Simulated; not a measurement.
# Lu2H6B2, BLYP: a self-consistent calculation at fixed positions

Program: an electronic-structure code (development build), plane waves with its own PAW datasets. The cell is a known structure type with other elements put in, at an estimated volume. It was generated, and needn't be a real material.

## Input

Lengths are in Å, energies in eV and positions fractional. Keys for the starting density, mixing and convergence are left out.

```yaml
crystal:
  lattice:
    - [2.428087, 4.205565, 0.0]
    - [-2.428087, 4.205565, 0.0]
    - [-2.428087, 1.401852, 5.338995]
  atoms:
    - { symbol: Lu, position: [0.0, 0.0, 0.0] }
    - { symbol: Lu, position: [0.5, 0.0, 0.5] }
    - { symbol: H, position: [0.9713, 0.7787, 0.75] }
    - { symbol: H, position: [0.25, 0.2213, 0.75] }
    - { symbol: H, position: [0.5287, 0.5, 0.75] }
    - { symbol: H, position: [0.0287, 0.2213, 0.25] }
    - { symbol: H, position: [0.75, 0.7787, 0.25] }
    - { symbol: H, position: [0.4713, 0.5, 0.25] }
    - { symbol: B, position: [0.25, 0.5, 0.75] }
    - { symbol: B, position: [0.75, 0.5, 0.25] }
kpoints:
  mp_grid: { grid: [5, 5, 4], shift: [0.0, 0.0, 0.0] }
magnetization:
  spin_polarized: false
scf:
  occupations: { method: fermi_dirac, width: 0.0324 }
  lower_state_search: "off"
hamiltonian:
  pseudopotentials: { kind: paw }
  xc: blyp
basis:
  ecutwfc: 420
```

## Result

- Free energy: -29917.9911 eV per cell, -2991.7991 eV per atom (its zero depends on the PAW datasets)
- Energy extrapolated to zero smearing: -29917.9858 eV per cell
- Valence electrons: 62
- k-points at the start of the run: 33
- Spin: not polarised

Electrons near each atom are the smooth valence density's integral over a sphere (radii in Å: Lu 1.40, H 0.66, B 1.15). The spheres may overlap, only waves up to 11 Å⁻¹ are summed, and the values aren't ionic charges.

| Atom | Electrons |
|---|---|
| Lu 1 | 22.81 |
| Lu 2 | 22.81 |
| H 3 | 0.74 |
| H 4 | 0.74 |
| H 5 | 0.74 |
| H 6 | 0.74 |
| H 7 | 0.74 |
| H 8 | 0.74 |
| B 9 | 2.83 |
| B 10 | 2.83 |

Long-wave Fourier components of the smooth valence density, as its integral over the cell times exp(-iG·r), in electrons:

| h k l | d, Å | Re | Im |
|---|---|---|---|
| 1 1 1 | 3.723 | 33.5 | 0.00 |
| 0 1 0 | 3.723 | 33.5 | 0.00 |
| 1 0 -1 | 3.723 | 33.5 | 0.00 |
| 0 1 2 | 2.900 | 36.9 | 0.00 |
| 1 0 1 | 2.900 | 36.9 | 0.00 |
| 1 1 -1 | 2.900 | 36.9 | 0.00 |
| 0 0 2 | 2.670 | 26.3 | 0.00 |
| 1 2 1 | 2.428 | 30.2 | 0.00 |
| 1 -1 -1 | 2.428 | 30.2 | 0.00 |
| 2 1 0 | 2.428 | 30.2 | 0.00 |
| 1 2 0 | 2.210 | -2.49 | 0.00 |
| 1 2 2 | 2.210 | 2.48 | 0.00 |
| 1 -1 0 | 2.210 | 2.49 | 0.00 |
| 1 -1 -2 | 2.210 | -2.48 | 0.00 |

This state isn't known to be the ground state.
